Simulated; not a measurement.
# Bi4FeSe7, r2SCAN: a self-consistent calculation at fixed positions

Program: an electronic-structure code (development build), plane waves with its own PAW datasets. The cell is a known structure type with other elements put in, then strained and with its atoms displaced. It was generated, and needn't be a real material.

## Input

Lengths are in Å, energies in eV and positions fractional. Keys for the starting density, mixing and convergence are left out.

```yaml
crystal:
  lattice:
    - [-0.006209, 4.212319, -0.009585]
    - [6.833257, -2.116144, -0.008966]
    - [3.167233, 0.023067, -12.185517]
  atoms:
    - { symbol: Bi, position: [0.114699, 0.243119, 0.078113] }
    - { symbol: Bi, position: [0.86922, 0.739817, 0.934363] }
    - { symbol: Bi, position: [0.284931, 0.625773, 0.351393] }
    - { symbol: Bi, position: [0.633495, 0.318183, 0.639869] }
    - { symbol: Fe, position: [0.039935, 0.022891, 0.500552] }
    - { symbol: Se, position: [0.929265, 0.973294, 0.322387] }
    - { symbol: Se, position: [0.002216, 0.068879, 0.719813] }
    - { symbol: Se, position: [0.195144, 0.485939, 0.872069] }
    - { symbol: Se, position: [0.726091, 0.460491, 0.131929] }
    - { symbol: Se, position: [0.333448, 0.721726, 0.551789] }
    - { symbol: Se, position: [0.6771, 0.275071, 0.466547] }
    - { symbol: Se, position: [0.4205, 3.5e-05, 0.991816] }
kpoints:
  mp_grid: { grid: [5, 3, 2], shift: [0.5, 0.0, 0.0] }
magnetization:
  spin_polarized: false
scf:
  occupations: { method: fermi_dirac }
  lower_state_search: "off"
hamiltonian:
  pseudopotentials: { kind: paw }
  xc: r2scan
basis:
  ecutwfc: 500
```

## Result

- Free energy: -92477.2832 eV per cell, -7706.4403 eV per atom (its zero depends on the PAW datasets)
- Energy extrapolated to zero smearing: -92477.2674 eV per cell
- Valence electrons: 188
- k-points at the start of the run: 16
- Spin: not polarised

Electrons near each atom are the smooth valence density's integral over a sphere (radii in Å: Bi 1.40, Fe 1.40, Se 1.40). The spheres may overlap, only waves up to 11 Å⁻¹ are summed, and the values aren't ionic charges.

| Atom | Electrons |
|---|---|
| Bi 1 | 12.71 |
| Bi 2 | 12.69 |
| Bi 3 | 12.58 |
| Bi 4 | 12.91 |
| Fe 5 | 15.21 |
| Se 6 | 14.92 |
| Se 7 | 15.01 |
| Se 8 | 14.97 |
| Se 9 | 15.07 |
| Se 10 | 14.89 |
| Se 11 | 15.29 |
| Se 12 | 15.00 |

Long-wave Fourier components of the smooth valence density, as its integral over the cell times exp(-iG·r), in electrons:

| h k l | d, Å | Re | Im |
|---|---|---|---|
| 0 0 1 | 12.179 | -10.3 | 2.18 |
| 0 1 0 | 6.607 | 8.84 | -13.2 |
| 0 1 1 | 6.544 | -11.4 | 4.62 |
| 0 0 2 | 6.090 | 38.8 | 3.10 |
| 0 1 -1 | 5.274 | -18.7 | -1.14 |
| 0 1 2 | 5.180 | -20.1 | 5.36 |
| 0 0 3 | 4.060 | 4.48 | -1.24 |
| 1 -1 0 | 4.018 | 5.47 | 0.76 |
| 1 0 0 | 4.009 | 21.5 | -4.61 |
| 0 1 -2 | 4.001 | 32.1 | -2.05 |
| 0 1 3 | 3.932 | -6.43 | 1.10 |
| 1 0 1 | 3.903 | 9.76 | -2.71 |
| 1 -1 -1 | 3.901 | 6.52 | -5.49 |
| 1 -1 1 | 3.736 | -1.83 | -8.60 |

This state isn't known to be the ground state.
